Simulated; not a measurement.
# O4Cl4Ti4, PBE +U: a self-consistent calculation at fixed positions

Program: an electronic-structure code (development build), plane waves with its own PAW datasets. The cell matches entry 1534961 of the Crystallography Open Database, at 0.975 times its volume per atom.

## Input

Lengths are in Å, energies in eV and positions fractional. Keys for the starting density, mixing and convergence are left out.

```yaml
crystal:
  lattice:
    - [7.50703462, 0.0, 0.0]
    - [0.0, 3.33216368, 0.0]
    - [0.0, 0.0, 7.97597643]
  atoms:
    - { symbol: O, position: [0.375, 0.75, 0.9446] }
    - { symbol: O, position: [0.875, 0.75, 0.9446] }
    - { symbol: O, position: [0.125, 0.25, 0.0554] }
    - { symbol: O, position: [0.625, 0.25, 0.0554] }
    - { symbol: Cl, position: [0.125, 0.25, 0.66804] }
    - { symbol: Cl, position: [0.625, 0.25, 0.66804] }
    - { symbol: Cl, position: [0.375, 0.75, 0.33196] }
    - { symbol: Cl, position: [0.875, 0.75, 0.33196] }
    - { symbol: Ti, position: [0.125, 0.75, 0.88068] }
    - { symbol: Ti, position: [0.625, 0.75, 0.88068] }
    - { symbol: Ti, position: [0.375, 0.25, 0.11932] }
    - { symbol: Ti, position: [0.875, 0.25, 0.11932] }
kpoints:
  mp_grid: { grid: [3, 5, 3], shift: [0.5, 0.0, 0.5] }
magnetization:
  spin_polarized: true
scf:
  occupations: { method: fermi_dirac, width: 0.0614 }
hamiltonian:
  pseudopotentials: { kind: paw }
  xc: pbe
  hubbard:
    projectors: all-electron-ortho-atomic
    sites: [{ species: Ti, l: d, u_eff: 4.47 }]
basis:
  ecutwfc: 420
```

## Result

- Free energy: -16592.7494 eV per cell, -1382.7291 eV per atom (its zero depends on the PAW datasets)
- Energy extrapolated to zero smearing: -16592.7494 eV per cell
- Valence electrons: 100
- k-points at the start of the run: 12
- Spin: collinear
- Total spin moment of the cell: about 4.0 μB

Electrons near each atom are the smooth valence density's integral over a sphere (radii in Å: O 0.95, Cl 1.28, Ti 1.40). The spheres may overlap, only waves up to 11 Å⁻¹ are summed, and the values aren't ionic charges. The spin moments are the program's own, from other spheres that don't overlap.

| Atom | Electrons | Spin moment, μB |
|---|---|---|
| O 1 | 5.84 | -0.01 |
| O 2 | 5.84 | -0.01 |
| O 3 | 5.84 | -0.01 |
| O 4 | 5.84 | -0.01 |
| Cl 5 | 6.32 | 0.00 |
| Cl 6 | 6.32 | 0.00 |
| Cl 7 | 6.32 | 0.00 |
| Cl 8 | 6.32 | 0.00 |
| Ti 9 | 11.36 | 0.69 |
| Ti 10 | 11.36 | 0.69 |
| Ti 11 | 11.36 | 0.69 |
| Ti 12 | 11.36 | 0.69 |

Long-wave Fourier components of the smooth valence density, as its integral over the cell times exp(-iG·r), in electrons:

| h k l | d, Å | Re | Im |
|---|---|---|---|
| 0 0 1 | 7.976 | 41.0 | 0.00 |
| 0 0 2 | 3.988 | 8.45 | 0.00 |
| 2 0 1 | 3.396 | 29.2 | 0.00 |
| 2 0 -1 | 3.396 | -29.2 | 0.00 |
| 0 1 1 | 3.075 | -13.3 | 0.00 |
| 0 1 -1 | 3.075 | 13.3 | 0.00 |
| 2 0 2 | 2.733 | 5.61 | 0.00 |
| 2 0 -2 | 2.733 | -5.61 | 0.00 |
| 0 0 3 | 2.659 | 3.79 | 0.00 |
| 0 1 2 | 2.557 | -44.5 | 0.00 |
| 0 1 -2 | 2.557 | 44.5 | 0.00 |
| 2 1 0 | 2.492 | -1.27 | 0.00 |
| 2 -1 0 | 2.492 | 1.27 | 0.00 |
| 2 1 1 | 2.378 | 7.52 | 0.00 |

This state isn't known to be the ground state.
